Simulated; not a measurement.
# GdO, HSE06: a self-consistent calculation at fixed positions

Program: an electronic-structure code (development build), plane waves with its own PAW datasets. The cell is a known structure type with other elements put in, at an estimated volume. It was generated, and needn't be a real material.

## Input

Lengths are in Å, energies in eV and positions fractional. Keys for the starting density, mixing and convergence are left out.

```yaml
crystal:
  lattice:
    - [0.0, 2.495553, 2.495553]
    - [2.495553, 0.0, 2.495553]
    - [2.495553, 2.495553, 0.0]
  atoms:
    - { symbol: Gd, position: [0.0, 0.0, 0.0], spin: 7.0 }
    - { symbol: O, position: [0.5, 0.5, 0.5] }
kpoints:
  mp_grid: { grid: [4, 4, 4], shift: [0, 0, 0] }
magnetization:
  spin_polarized: true
scf:
  occupations: { method: gaussian, width: 0.1542 }
hamiltonian:
  pseudopotentials: { kind: paw }
  xc: hse06
basis:
  ecutwfc: 420
```

## Result

The hybrid ran on the mesh above. Its free energy and density were then corrected to a 6×6×6 mesh, by adding the change that a PBE run showed between the two meshes.

- Free energy: -9905.0105 eV per cell, -4952.5052 eV per atom (its zero depends on the PAW datasets)
- Valence electrons: 24
- k-points at the start of the run: 8
- Spin: collinear
- Total spin moment of the cell: about 7.0 μB

Electrons near each atom are the smooth valence density's integral over a sphere (radii in Å: Gd 1.40, O 0.95). The spheres may overlap, only waves up to 11 Å⁻¹ are summed, and the values aren't ionic charges. The spin moments are the program's own, from other spheres that don't overlap.

| Atom | Electrons | Spin moment, μB |
|---|---|---|
| Gd 1 | 15.79 | 6.95 |
| O 2 | 5.67 | -0.04 |

Long-wave Fourier components of the smooth valence density, as its integral over the cell times exp(-iG·r), in electrons:

| h k l | d, Å | Re | Im |
|---|---|---|---|
| 0 0 1 | 2.882 | 5.67 | 0.00 |
| 0 1 0 | 2.882 | 5.67 | 0.00 |
| 1 0 0 | 2.882 | 5.67 | 0.00 |
| 1 1 1 | 2.882 | 5.67 | 0.00 |
| 0 1 1 | 2.496 | 12.6 | 0.00 |
| 1 0 1 | 2.496 | 12.6 | 0.00 |
| 1 1 0 | 2.496 | 12.6 | 0.00 |
| 0 1 -1 | 1.765 | 7.66 | 0.00 |
| 1 0 -1 | 1.765 | 7.66 | 0.00 |
| 1 1 2 | 1.765 | 7.66 | 0.00 |
| 1 -1 0 | 1.765 | 7.66 | 0.00 |
| 1 2 1 | 1.765 | 7.66 | 0.00 |
| 2 1 1 | 1.765 | 7.66 | 0.00 |
| 0 1 2 | 1.505 | 1.86 | 0.00 |

This state isn't known to be the ground state.
